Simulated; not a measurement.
# IYbH2O4, a composed functional: a self-consistent calculation at fixed positions

Program: an electronic-structure code (development build), plane waves with its own PAW datasets. The cell is a known structure type with other elements put in, then strained and with its atoms displaced. It was generated, and needn't be a real material.

## Input

Lengths are in Å, energies in eV and positions fractional. Keys for the starting density, mixing and convergence are left out.

```yaml
crystal:
  lattice:
    - [3.644736, 0.017801, 0.075109]
    - [0.017801, 3.324417, -0.008855]
    - [0.185069, -0.021818, 8.295281]
  atoms:
    - { symbol: I, position: [0.008598, 0.99254, 0.499898] }
    - { symbol: Yb, position: [0.991061, 0.008819, 0.999921], spin: 1.0 }
    - { symbol: H, position: [0.506334, 0.519169, 0.739563] }
    - { symbol: H, position: [0.500496, 0.492951, 0.26159] }
    - { symbol: O, position: [0.500795, 0.00451, 0.861263] }
    - { symbol: O, position: [0.991256, 0.501008, 0.86292] }
    - { symbol: O, position: [0.509818, 0.002874, 0.135507] }
    - { symbol: O, position: [6.5e-05, 0.481837, 0.139295] }
kpoints:
  mp_grid: { grid: [5, 5, 2], shift: [0.5, 0.5, 0.5] }
magnetization:
  spin_polarized: true
scf:
  occupations: { method: methfessel_paxton, width: 0.2118 }
hamiltonian:
  pseudopotentials: { kind: paw }
  xc:
    exchange: { pbe: { weight: 1.0, kappa: 1.15, mu: 0.1118 } }
    correlation: pbesol
basis:
  ecutwfc: 420
```

## Result

- Free energy: -23345.1604 eV per cell, -2918.1450 eV per atom (its zero depends on the PAW datasets)
- Energy extrapolated to zero smearing: -23345.1620 eV per cell
- Valence electrons: 67
- k-points at the start of the run: 25
- Spin: collinear
- Total spin moment of the cell: about 3.9 μB

Electrons near each atom are the smooth valence density's integral over a sphere (radii in Å: I 1.40, Yb 1.40, H 0.66, O 0.95). The spheres may overlap, only waves up to 11 Å⁻¹ are summed, and the values aren't ionic charges. The spin moments are the program's own, from other spheres that don't overlap.

| Atom | Electrons | Spin moment, μB |
|---|---|---|
| I 1 | 14.87 | 0.09 |
| Yb 2 | 23.20 | 0.99 |
| H 3 | 0.32 | -0.09 |
| H 4 | 0.32 | -0.09 |
| O 5 | 5.44 | 0.67 |
| O 6 | 5.55 | 0.71 |
| O 7 | 5.46 | 0.68 |
| O 8 | 5.55 | 0.71 |

Long-wave Fourier components of the smooth valence density, as its integral over the cell times exp(-iG·r), in electrons:

| h k l | d, Å | Re | Im |
|---|---|---|---|
| 0 0 1 | 8.290 | 21.8 | 0.03 |
| 0 0 2 | 4.145 | 27.0 | 0.04 |
| 1 0 0 | 3.642 | 28.6 | 1.00 |
| 1 0 1 | 3.388 | 6.48 | 1.84 |
| 0 1 0 | 3.324 | 27.3 | -1.12 |
| 1 0 -1 | 3.283 | 6.48 | 2.02 |
| 0 1 -1 | 3.091 | 6.76 | -1.93 |
| 0 1 1 | 3.079 | 5.83 | -1.77 |
| 1 0 2 | 2.796 | 25.7 | 0.35 |
| 0 0 3 | 2.763 | -7.77 | -0.06 |
| 1 0 -2 | 2.679 | 24.8 | 0.23 |
| 0 1 -2 | 2.600 | 24.9 | -0.28 |
| 0 1 2 | 2.586 | 23.9 | -0.38 |
| 1 1 0 | 2.468 | 8.21 | -0.28 |

This state isn't known to be the ground state.
